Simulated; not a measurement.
# Sr2O2Br2, PBE: a self-consistent calculation at fixed positions

Program: an electronic-structure code (development build), plane waves with its own PAW datasets. The cell is a known structure type with other elements put in, then strained and with its atoms displaced. It was generated, and needn't be a real material.

## Input

Lengths are in Å, energies in eV and positions fractional. Keys for the starting density, mixing and convergence are left out.

```yaml
crystal:
  lattice:
    - [4.23709, 0.030658, -0.004583]
    - [0.030658, 4.041403, 0.046749]
    - [-0.007729, 0.078837, 7.101456]
  atoms:
    - { symbol: Sr, position: [0.191399, 0.255059, 0.232714] }
    - { symbol: Sr, position: [0.731064, 0.785592, 0.811133] }
    - { symbol: O, position: [0.750061, 0.240967, 0.977065] }
    - { symbol: O, position: [0.221285, 0.74471, 0.020031] }
    - { symbol: Br, position: [0.230542, 0.230238, 0.621709] }
    - { symbol: Br, position: [0.767505, 0.777629, 0.348889] }
kpoints:
  mp_grid: { grid: [4, 5, 3], shift: [0.5, 0.5, 0.5] }
magnetization:
  spin_polarized: false
scf:
  occupations: { method: fermi_dirac }
  lower_state_search: "off"
hamiltonian:
  pseudopotentials: { kind: paw }
  xc: pbe
basis:
  ecutwfc: 420
```

## Result

- Free energy: -13793.9206 eV per cell, -2298.9868 eV per atom (its zero depends on the PAW datasets)
- Energy extrapolated to zero smearing: -13793.7933 eV per cell
- Valence electrons: 46
- k-points at the start of the run: 30
- Spin: not polarised

Electrons near each atom are the smooth valence density's integral over a sphere (radii in Å: Sr 1.40, O 0.95, Br 1.40). The spheres may overlap, only waves up to 11 Å⁻¹ are summed, and the values aren't ionic charges.

| Atom | Electrons |
|---|---|
| Sr 1 | 8.16 |
| Sr 2 | 8.18 |
| O 3 | 5.46 |
| O 4 | 5.42 |
| Br 5 | 6.16 |
| Br 6 | 6.16 |

Long-wave Fourier components of the smooth valence density, as its integral over the cell times exp(-iG·r), in electrons:

| h k l | d, Å | Re | Im |
|---|---|---|---|
| 0 0 1 | 7.100 | 7.69 | -1.16 |
| 1 0 0 | 4.237 | 3.58 | 0.47 |
| 0 1 0 | 4.040 | 2.60 | -0.20 |
| 1 0 -1 | 3.642 | 6.35 | 5.01 |
| 1 0 1 | 3.634 | -5.82 | -0.64 |
| 0 0 2 | 3.550 | -1.01 | 2.67 |
| 0 1 1 | 3.546 | -3.82 | 3.17 |
| 0 1 -1 | 3.478 | 3.46 | 0.80 |
| 1 1 0 | 2.946 | -5.52 | 0.24 |
| 1 -1 0 | 2.902 | 5.08 | 3.02 |
| 1 1 1 | 2.735 | 8.49 | 1.57 |
| 1 0 -2 | 2.724 | 9.98 | 0.82 |
| 1 0 2 | 2.718 | -10.8 | -0.90 |
| 1 1 -1 | 2.707 | 9.84 | 0.74 |

This state isn't known to be the ground state.
